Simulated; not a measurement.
# As3Ir6, PBE: a self-consistent calculation at fixed positions

Program: an electronic-structure code (development build), plane waves with its own PAW datasets. The cell is a known structure type with other elements put in, at an estimated volume. It was generated, and needn't be a real material.

## Input

Lengths are in Å, energies in eV and positions fractional. Keys for the starting density, mixing and convergence are left out.

```yaml
crystal:
  lattice:
    - [3.170257, 5.491043, 0.0]
    - [-3.170257, 5.491043, 0.0]
    - [0.0, 0.0, 3.659945]
  atoms:
    - { symbol: As, position: [0.3333, 0.3334, 0.0] }
    - { symbol: As, position: [0.6667, 0.6666, 0.0] }
    - { symbol: Ir, position: [0.2575, 0.7425, 0.0] }
    - { symbol: Ir, position: [0.7425, 0.0, 0.0] }
    - { symbol: Ir, position: [0.0, 0.2575, 0.0] }
    - { symbol: Ir, position: [0.5957, 0.4043, 0.5] }
    - { symbol: Ir, position: [0.4043, 0.0, 0.5] }
    - { symbol: Ir, position: [0.0, 0.5957, 0.5] }
    - { symbol: As, position: [0.0, 0.0, 0.5] }
kpoints:
  mp_grid: { grid: [4, 4, 5], shift: [0.0, 0.0, 0.5] }
magnetization:
  spin_polarized: false
scf:
  occupations: { method: fermi_dirac }
  lower_state_search: "off"
hamiltonian:
  pseudopotentials: { kind: paw }
  xc: pbe
basis:
  ecutwfc: 420
```

## Result

- Free energy: -86177.1110 eV per cell, -9575.2346 eV per atom (its zero depends on the PAW datasets)
- Energy extrapolated to zero smearing: -86176.9620 eV per cell
- Valence electrons: 147
- k-points at the start of the run: 21
- Spin: not polarised

Electrons near each atom are the smooth valence density's integral over a sphere (radii in Å: As 1.40, Ir 1.40). The spheres may overlap, only waves up to 11 Å⁻¹ are summed, and the values aren't ionic charges.

| Atom | Electrons |
|---|---|
| As 1 | 14.80 |
| As 2 | 14.80 |
| Ir 3 | 16.42 |
| Ir 4 | 16.42 |
| Ir 5 | 16.42 |
| Ir 6 | 16.09 |
| Ir 7 | 16.09 |
| Ir 8 | 16.09 |
| As 9 | 15.08 |

Long-wave Fourier components of the smooth valence density, as its integral over the cell times exp(-iG·r), in electrons:

| h k l | d, Å | Re | Im |
|---|---|---|---|
| 0 1 0 | 5.491 | 3.63 | 0.00 |
| 1 0 0 | 5.491 | 3.65 | 0.00 |
| 1 1 0 | 5.491 | 3.65 | 0.00 |
| 0 0 1 | 3.660 | 11.1 | 0.00 |
| 1 2 0 | 3.170 | 6.04 | 0.30 |
| 1 -1 0 | 3.170 | 6.04 | 0.30 |
| 2 1 0 | 3.170 | 6.04 | -0.30 |
| 0 1 1 | 3.046 | -4.48 | 0.00 |
| 0 1 -1 | 3.046 | -4.48 | 0.00 |
| 1 0 1 | 3.046 | -4.47 | 0.00 |
| 1 0 -1 | 3.046 | -4.47 | 0.00 |
| 1 1 1 | 3.046 | -4.47 | 0.00 |
| 1 1 -1 | 3.046 | -4.47 | 0.00 |
| 0 2 0 | 2.745 | 6.60 | 0.00 |

This state isn't known to be the ground state.
